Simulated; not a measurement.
# CsF6Bi, a composed functional: a self-consistent calculation at fixed positions

Program: an electronic-structure code (development build), plane waves with its own PAW datasets. The cell matches entry 1527499 of the Crystallography Open Database, at 1.018 times its volume per atom.

## Input

Lengths are in Å, energies in eV and positions fractional. Keys for the starting density, mixing and convergence are left out.

```yaml
crystal:
  lattice:
    - [3.989098, 2.303103, 2.774763]
    - [-3.989098, 2.303103, 2.774763]
    - [0.0, -4.606216, 2.774763]
  atoms:
    - { symbol: Cs, position: [0.5, 0.5, 0.5] }
    - { symbol: F, position: [0.716, 0.789, 0.103] }
    - { symbol: F, position: [0.103, 0.716, 0.789] }
    - { symbol: F, position: [0.789, 0.103, 0.716] }
    - { symbol: F, position: [0.284, 0.211, 0.897] }
    - { symbol: F, position: [0.897, 0.284, 0.211] }
    - { symbol: F, position: [0.211, 0.897, 0.284] }
    - { symbol: Bi, position: [0.0, 0.0, 0.0] }
kpoints:
  mp_grid: { grid: [4, 4, 4], shift: [0.0, 0.0, 0.0] }
magnetization:
  spin_polarized: false
scf:
  occupations: { method: gaussian, width: 0.0993 }
  lower_state_search: "off"
hamiltonian:
  pseudopotentials: { kind: paw }
  xc: { exchange: r2scan, correlation: pbe }
basis:
  ecutwfc: 500
```

## Result

- Free energy: -22955.3909 eV per cell, -2869.4239 eV per atom (its zero depends on the PAW datasets)
- Energy extrapolated to zero smearing: -22955.3909 eV per cell
- Valence electrons: 66
- k-points at the start of the run: 14
- Spin: not polarised

Electrons near each atom are the smooth valence density's integral over a sphere (radii in Å: Cs 1.40, F 0.96, Bi 1.40). The spheres may overlap, only waves up to 11 Å⁻¹ are summed, and the values aren't ionic charges.

| Atom | Electrons |
|---|---|
| Cs 1 | 6.69 |
| F 2 | 6.76 |
| F 3 | 6.76 |
| F 4 | 6.76 |
| F 5 | 6.76 |
| F 6 | 6.76 |
| F 7 | 6.76 |
| Bi 8 | 13.48 |

Long-wave Fourier components of the smooth valence density, as its integral over the cell times exp(-iG·r), in electrons:

| h k l | d, Å | Re | Im |
|---|---|---|---|
| 0 0 1 | 5.316 | 16.2 | 0.00 |
| 0 1 0 | 5.316 | 16.2 | 0.00 |
| 1 0 0 | 5.316 | 16.2 | 0.00 |
| 0 1 -1 | 3.989 | 11.2 | 0.00 |
| 1 0 -1 | 3.989 | 11.2 | 0.00 |
| 1 -1 0 | 3.989 | 11.2 | 0.00 |
| 0 1 1 | 3.565 | 15.4 | 0.00 |
| 1 0 1 | 3.565 | 15.4 | 0.00 |
| 1 1 0 | 3.565 | 15.4 | 0.00 |
| 1 1 -1 | 3.191 | 11.7 | 0.00 |
| 1 -1 1 | 3.191 | 11.7 | 0.00 |
| 1 -1 -1 | 3.191 | 11.7 | 0.00 |
| 1 1 1 | 2.775 | -19.9 | 0.00 |
| 0 0 2 | 2.658 | -6.50 | 0.00 |

This state isn't known to be the ground state.
